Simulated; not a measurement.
# Ru4S8, a composed functional: a self-consistent calculation at fixed positions

Program: an electronic-structure code (development build), plane waves with its own PAW datasets. The cell is strained, with displaced atoms. It was generated, and needn't be a real material.

## Input

Lengths are in Å, energies in eV and positions fractional. Keys for the starting density, mixing and convergence are left out.

```yaml
crystal:
  lattice:
    - [5.521517, -0.012428, -0.08916]
    - [-0.012428, 5.698966, -0.161376]
    - [-0.08916, -0.161376, 5.572516]
  atoms:
    - { symbol: Ru, position: [0.026705, 0.027336, 0.006492] }
    - { symbol: Ru, position: [0.48115, 0.010399, 0.475186] }
    - { symbol: Ru, position: [0.485045, 0.507642, 0.989763] }
    - { symbol: Ru, position: [0.001452, 0.499043, 0.518777] }
    - { symbol: S, position: [0.62874, 0.644229, 0.644368] }
    - { symbol: S, position: [0.874736, 0.351183, 0.112079] }
    - { symbol: S, position: [0.115842, 0.87763, 0.365478] }
    - { symbol: S, position: [0.368659, 0.114581, 0.898226] }
    - { symbol: S, position: [0.374448, 0.375649, 0.38856] }
    - { symbol: S, position: [0.128531, 0.632162, 0.854725] }
    - { symbol: S, position: [0.904124, 0.113082, 0.618889] }
    - { symbol: S, position: [0.60946, 0.883503, 0.129037] }
kpoints:
  mp_grid: { grid: [3, 3, 3], shift: [0.0, 0.5, 0.0] }
magnetization:
  spin_polarized: false
scf:
  occupations: { method: methfessel_paxton, width: 0.0105 }
  lower_state_search: "off"
hamiltonian:
  pseudopotentials: { kind: paw }
  xc: { exchange: r2scan, correlation: pbe }
basis:
  ecutwfc: 500
```

## Result

- Free energy: -30812.8059 eV per cell, -2567.7338 eV per atom (its zero depends on the PAW datasets)
- Energy extrapolated to zero smearing: -30812.8059 eV per cell
- Valence electrons: 112
- k-points at the start of the run: 14
- Spin: not polarised

Electrons near each atom are the smooth valence density's integral over a sphere (radii in Å: Ru 1.40, S 1.32). The spheres may overlap, only waves up to 11 Å⁻¹ are summed, and the values aren't ionic charges.

| Atom | Electrons |
|---|---|
| Ru 1 | 16.04 |
| Ru 2 | 15.72 |
| Ru 3 | 15.60 |
| Ru 4 | 15.74 |
| S 5 | 5.56 |
| S 6 | 5.73 |
| S 7 | 5.75 |
| S 8 | 5.87 |
| S 9 | 5.61 |
| S 10 | 5.88 |
| S 11 | 5.59 |
| S 12 | 5.72 |

Long-wave Fourier components of the smooth valence density, as its integral over the cell times exp(-iG·r), in electrons:

| h k l | d, Å | Re | Im |
|---|---|---|---|
| 0 1 0 | 5.692 | 1.46 | -2.41 |
| 0 0 1 | 5.564 | 0.67 | 0.22 |
| 1 0 0 | 5.519 | 0.51 | -6.23 |
| 0 1 -1 | 4.098 | 2.00 | 4.43 |
| 1 0 -1 | 3.983 | -0.99 | -3.93 |
| 1 -1 0 | 3.974 | 0.60 | 0.45 |
| 1 1 0 | 3.951 | -0.45 | -4.76 |
| 0 1 1 | 3.869 | -1.07 | -6.66 |
| 1 0 1 | 3.856 | -1.16 | 1.20 |
| 1 1 -1 | 3.321 | 33.3 | -4.02 |
| 1 -1 1 | 3.260 | 31.4 | 4.04 |
| 1 -1 -1 | 3.208 | 32.1 | 1.63 |
| 1 1 1 | 3.130 | 32.1 | -2.99 |
| 0 2 0 | 2.846 | 35.7 | -5.13 |

This state isn't known to be the ground state.
